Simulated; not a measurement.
# As8Sc8, RPBE: a self-consistent calculation at fixed positions

Program: an electronic-structure code (development build), plane waves with its own PAW datasets. The cell is a known structure type with other elements put in, at an estimated volume, with no exact symmetry. It was generated, and needn't be a real material.

## Input

Lengths are in Å, energies in eV and positions fractional. Keys for the starting density, mixing and convergence are left out.

```yaml
crystal:
  lattice:
    - [5.6972081, -0.09596757, 0.04550555]
    - [-0.0888216, 5.13492269, -0.01750115]
    - [0.07902514, -0.03283748, 9.81452534]
  atoms:
    - { symbol: As, position: [0.334255, 0.122921, 0.27942] }
    - { symbol: As, position: [0.154047, 0.812592, 0.785594] }
    - { symbol: As, position: [0.856271, 0.374593, 0.718645] }
    - { symbol: As, position: [0.651886, 0.666559, 0.209312] }
    - { symbol: Sc, position: [0.426272, 0.934148, 0.043902] }
    - { symbol: Sc, position: [0.10714, 0.111712, 0.534656] }
    - { symbol: Sc, position: [0.913592, 0.563526, 0.974068] }
    - { symbol: Sc, position: [0.59182, 0.444889, 0.453336] }
    - { symbol: As, position: [0.387303, 0.404828, 0.157537] }
    - { symbol: As, position: [0.086823, 0.572971, 0.645814] }
    - { symbol: As, position: [0.928724, 0.090229, 0.826528] }
    - { symbol: As, position: [0.564719, 0.92672, 0.356178] }
    - { symbol: Sc, position: [0.145589, 0.681428, 0.32718] }
    - { symbol: Sc, position: [0.36677, 0.346499, 0.845489] }
    - { symbol: Sc, position: [0.632344, 0.834872, 0.67594] }
    - { symbol: Sc, position: [0.860861, 0.160061, 0.160365] }
kpoints:
  mp_grid: { grid: [3, 4, 2], shift: [0.5, 0.5, 0.0] }
magnetization:
  spin_polarized: false
scf:
  occupations: { method: fermi_dirac }
  lower_state_search: "off"
hamiltonian:
  pseudopotentials: { kind: paw }
  xc: rpbe
basis:
  ecutwfc: 420
```

## Result

- Free energy: -55992.3920 eV per cell, -3499.5245 eV per atom (its zero depends on the PAW datasets)
- Energy extrapolated to zero smearing: -55992.1408 eV per cell
- Valence electrons: 208
- k-points at the start of the run: 12
- Spin: not polarised

Electrons near each atom are the smooth valence density's integral over a sphere (radii in Å: As 1.40, Sc 1.40). The spheres may overlap, only waves up to 11 Å⁻¹ are summed, and the values aren't ionic charges.

| Atom | Electrons |
|---|---|
| As 1 | 16.13 |
| As 2 | 15.72 |
| As 3 | 16.48 |
| As 4 | 15.28 |
| Sc 5 | 9.87 |
| Sc 6 | 9.71 |
| Sc 7 | 9.76 |
| Sc 8 | 9.73 |
| As 9 | 15.47 |
| As 10 | 16.40 |
| As 11 | 15.68 |
| As 12 | 15.67 |
| Sc 13 | 9.80 |
| Sc 14 | 9.64 |
| Sc 15 | 9.66 |
| Sc 16 | 9.67 |

Long-wave Fourier components of the smooth valence density, as its integral over the cell times exp(-iG·r), in electrons:

| h k l | d, Å | Re | Im |
|---|---|---|---|
| 0 0 1 | 9.813 | 0.33 | -1.11 |
| 1 0 0 | 5.694 | 0.67 | -5.98 |
| 0 1 0 | 5.133 | -2.29 | 1.40 |
| 1 0 1 | 4.959 | -3.07 | 52.5 |
| 0 0 2 | 4.907 | -50.7 | -2.31 |
| 1 0 -1 | 4.891 | 3.12 | -50.3 |
| 0 1 -1 | 4.560 | -0.94 | 2.03 |
| 0 1 1 | 4.536 | -0.67 | -11.8 |
| 1 -1 0 | 3.879 | -4.81 | -0.83 |
| 1 1 0 | 3.749 | -8.09 | -8.25 |
| 1 0 2 | 3.747 | 4.00 | -2.04 |
| 1 0 -2 | 3.688 | -10.2 | 4.92 |
| 1 -1 1 | 3.627 | 3.18 | -20.2 |
| 1 -1 -1 | 3.588 | 8.53 | 19.4 |

This state isn't known to be the ground state.
